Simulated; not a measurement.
# PbRh, PBEsol with spin-orbit coupling: a self-consistent calculation at fixed positions

Program: an electronic-structure code (development build), plane waves with its own PAW datasets. The cell is a crystal's, with a point defect. It was generated, and needn't be a real material.

## Input

Lengths are in Å, energies in eV and positions fractional. Keys for the starting density, mixing and convergence are left out.

```yaml
crystal:
  lattice:
    - [0.071795, 2.703988, 2.731347]
    - [2.801664, -0.08772, 2.890862]
    - [2.694056, 2.755895, 0.019888]
  atoms:
    - { symbol: Pb, position: [0.011758, 0.011173, 0.002197] }
    - { symbol: Rh, position: [0.480511, 0.514785, 0.510128] }
kpoints:
  mp_grid: { grid: [6, 5, 6], shift: [0.0, 0.0, 0.5] }
magnetization:
  noncollinear: true
  spin_orbit: true
scf:
  occupations: { method: fermi_dirac }
hamiltonian:
  pseudopotentials: { kind: paw_fr }
  xc: pbesol
basis:
  ecutwfc: 420
```

## Result

- Free energy: -18132.7381 eV per cell, -9066.3690 eV per atom (its zero depends on the PAW datasets)
- Energy extrapolated to zero smearing: -18132.7143 eV per cell
- Valence electrons: 31
- k-points at the start of the run: 90
- Spin: spinor wavefunctions, with every site's spin moment under 0.01 μB

Electrons near each atom are the smooth valence density's integral over a sphere (radii in Å: Pb 1.40, Rh 1.40). The spheres may overlap, only waves up to 11 Å⁻¹ are summed, and the values aren't ionic charges.

| Atom | Electrons |
|---|---|
| Pb 1 | 12.19 |
| Rh 2 | 16.22 |

Long-wave Fourier components of the smooth valence density, as its integral over the cell times exp(-iG·r), in electrons:

| h k l | d, Å | Re | Im |
|---|---|---|---|
| 0 1 0 | 3.324 | -3.35 | 0.50 |
| 1 1 1 | 3.189 | -3.42 | -0.88 |
| 0 0 1 | 3.155 | -3.30 | 0.61 |
| 1 0 0 | 3.080 | -3.23 | -1.93 |
| 1 1 0 | 2.794 | 16.9 | -0.68 |
| 1 0 1 | 2.771 | 16.7 | 0.00 |
| 0 1 1 | 2.708 | 16.2 | -2.08 |
| 0 1 -1 | 2.018 | 11.1 | -0.44 |
| 1 2 1 | 2.010 | 10.9 | -1.82 |
| 1 -1 0 | 1.947 | 10.3 | 1.36 |
| 1 1 2 | 1.926 | 10.2 | -1.29 |
| 2 1 1 | 1.921 | 10.1 | -0.35 |
| 1 0 -1 | 1.885 | 9.81 | 0.91 |
| 1 2 0 | 1.736 | -2.06 | -0.33 |

This state isn't known to be the ground state.
